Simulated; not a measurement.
# Zr2Eu2P2Se8, PBE: a self-consistent calculation at fixed positions

Program: an electronic-structure code (development build), plane waves with its own PAW datasets. The cell is a known structure type with other elements put in, then strained and with its atoms displaced. It was generated, and needn't be a real material.

## Input

Lengths are in Å, energies in eV and positions fractional. Keys for the starting density, mixing and convergence are left out.

```yaml
crystal:
  lattice:
    - [-10.777521, 0.070349, 0.05232]
    - [0.01861, -5.413699, 3.471895]
    - [-0.050779, 5.371235, 3.403775]
  atoms:
    - { symbol: Zr, position: [0.511148, 0.603039, 0.594779] }
    - { symbol: Zr, position: [0.998833, 0.626039, 0.605202] }
    - { symbol: Eu, position: [0.503923, 0.13199, 0.12934] }
    - { symbol: Eu, position: [0.993221, 0.12049, 0.114364] }
    - { symbol: P, position: [0.235106, 0.44737, 0.894903] }
    - { symbol: P, position: [0.752705, 0.859482, 0.431388] }
    - { symbol: Se, position: [0.752774, 0.946142, 0.817287] }
    - { symbol: Se, position: [0.233312, 0.804948, 0.933932] }
    - { symbol: Se, position: [0.260654, 0.417818, 0.213766] }
    - { symbol: Se, position: [0.742692, 0.236701, 0.444661] }
    - { symbol: Se, position: [0.577955, 0.670184, 0.198715] }
    - { symbol: Se, position: [0.431158, 0.194307, 0.648764] }
    - { symbol: Se, position: [0.931192, 0.670021, 0.221407] }
    - { symbol: Se, position: [0.092073, 0.236767, 0.678005] }
kpoints:
  mp_grid: { grid: [2, 3, 3], shift: [0.5, 0.5, 0.0] }
magnetization:
  spin_polarized: false
scf:
  occupations: { method: fermi_dirac }
  lower_state_search: "off"
hamiltonian:
  pseudopotentials: { kind: paw }
  xc: pbe
basis:
  ecutwfc: 420
```

## Result

- Free energy: -71157.7067 eV per cell, -5082.6933 eV per atom (its zero depends on the PAW datasets)
- Energy extrapolated to zero smearing: -71156.7417 eV per cell
- Valence electrons: 196
- k-points at the start of the run: 9
- Spin: not polarised

Electrons near each atom are the smooth valence density's integral over a sphere (radii in Å: Zr 1.40, Eu 1.40, P 1.39, Se 1.40). The spheres may overlap, only waves up to 11 Å⁻¹ are summed, and the values aren't ionic charges.

| Atom | Electrons |
|---|---|
| Zr 1 | 9.75 |
| Zr 2 | 9.81 |
| Eu 3 | 14.69 |
| Eu 4 | 14.69 |
| P 5 | 5.04 |
| P 6 | 4.59 |
| Se 7 | 15.02 |
| Se 8 | 15.06 |
| Se 9 | 15.14 |
| Se 10 | 14.96 |
| Se 11 | 14.98 |
| Se 12 | 14.88 |
| Se 13 | 15.04 |
| Se 14 | 15.14 |

Long-wave Fourier components of the smooth valence density, as its integral over the cell times exp(-iG·r), in electrons:

| h k l | d, Å | Re | Im |
|---|---|---|---|
| 1 0 0 | 10.777 | -0.08 | 0.91 |
| 0 1 0 | 5.830 | 3.67 | -11.8 |
| 0 0 1 | 5.764 | 5.42 | -10.9 |
| 0 1 -1 | 5.392 | 12.5 | -0.63 |
| 2 0 0 | 5.388 | 14.7 | -6.17 |
| 1 1 0 | 5.130 | -12.7 | 23.2 |
| 1 -1 0 | 5.126 | 11.1 | 13.5 |
| 1 0 1 | 5.115 | 15.2 | -15.7 |
| 1 0 -1 | 5.051 | -7.18 | -21.7 |
| 1 -1 1 | 4.847 | -1.50 | 3.18 |
| 1 1 -1 | 4.797 | 5.05 | 1.21 |
| 2 0 1 | 3.966 | -0.70 | -13.9 |
| 2 1 0 | 3.959 | -3.49 | -2.16 |
| 2 -1 0 | 3.955 | -5.38 | 6.90 |

This state isn't known to be the ground state.
